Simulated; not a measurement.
# Rh2Nb2, a composed functional: a self-consistent calculation at fixed positions

Program: an electronic-structure code (development build), plane waves with its own PAW datasets. The cell is a known structure type with other elements put in, at an estimated volume. It was generated, and needn't be a real material.

## Input

Lengths are in Å, energies in eV and positions fractional. Keys for the starting density, mixing and convergence are left out.

```yaml
crystal:
  lattice:
    - [4.02290416, 0.0, 0.0]
    - [0.0, 4.02290416, 0.0]
    - [0.0, 0.0, 3.85907101]
  atoms:
    - { symbol: Rh, position: [0.0, 0.0, 0.0] }
    - { symbol: Nb, position: [0.0, 0.5, 0.5] }
    - { symbol: Nb, position: [0.5, 0.0, 0.5] }
    - { symbol: Rh, position: [0.5, 0.5, 0.0] }
kpoints:
  mp_grid: { grid: [5, 5, 5], shift: [0.0, 0.0, 0.5] }
magnetization:
  spin_polarized: false
scf:
  occupations: { method: fermi_dirac }
  lower_state_search: "off"
hamiltonian:
  pseudopotentials: { kind: paw }
  xc: { exchange: { rpbe: 0.32, b88: 0.68 }, correlation: lyp }
basis:
  ecutwfc: 420
```

## Result

- Free energy: -21954.8466 eV per cell, -5488.7116 eV per atom (its zero depends on the PAW datasets)
- Energy extrapolated to zero smearing: -21954.7940 eV per cell
- Valence electrons: 60
- k-points at the start of the run: 18
- Spin: not polarised

Electrons near each atom are the smooth valence density's integral over a sphere (radii in Å: Rh 1.40, Nb 1.40). The spheres may overlap, only waves up to 11 Å⁻¹ are summed, and the values aren't ionic charges.

| Atom | Electrons |
|---|---|
| Rh 1 | 16.51 |
| Nb 2 | 11.52 |
| Nb 3 | 11.52 |
| Rh 4 | 16.51 |

Long-wave Fourier components of the smooth valence density, as its integral over the cell times exp(-iG·r), in electrons:

| h k l | d, Å | Re | Im |
|---|---|---|---|
| 0 0 1 | 3.859 | 8.31 | 0.00 |
| 1 1 0 | 2.845 | 7.74 | 0.00 |
| 1 -1 0 | 2.845 | 7.74 | 0.00 |
| 1 1 1 | 2.290 | 25.5 | 0.00 |
| 1 1 -1 | 2.290 | 25.5 | 0.00 |
| 1 -1 1 | 2.290 | 25.5 | 0.00 |
| 1 -1 -1 | 2.290 | 25.5 | 0.00 |
| 0 2 0 | 2.011 | 20.8 | 0.00 |
| 2 0 0 | 2.011 | 20.8 | 0.00 |
| 0 0 2 | 1.929 | 19.5 | 0.00 |
| 0 2 1 | 1.784 | 5.12 | 0.00 |
| 0 2 -1 | 1.784 | 5.12 | 0.00 |
| 2 0 1 | 1.784 | 5.12 | 0.00 |
| 2 0 -1 | 1.784 | 5.12 | 0.00 |

This state isn't known to be the ground state.
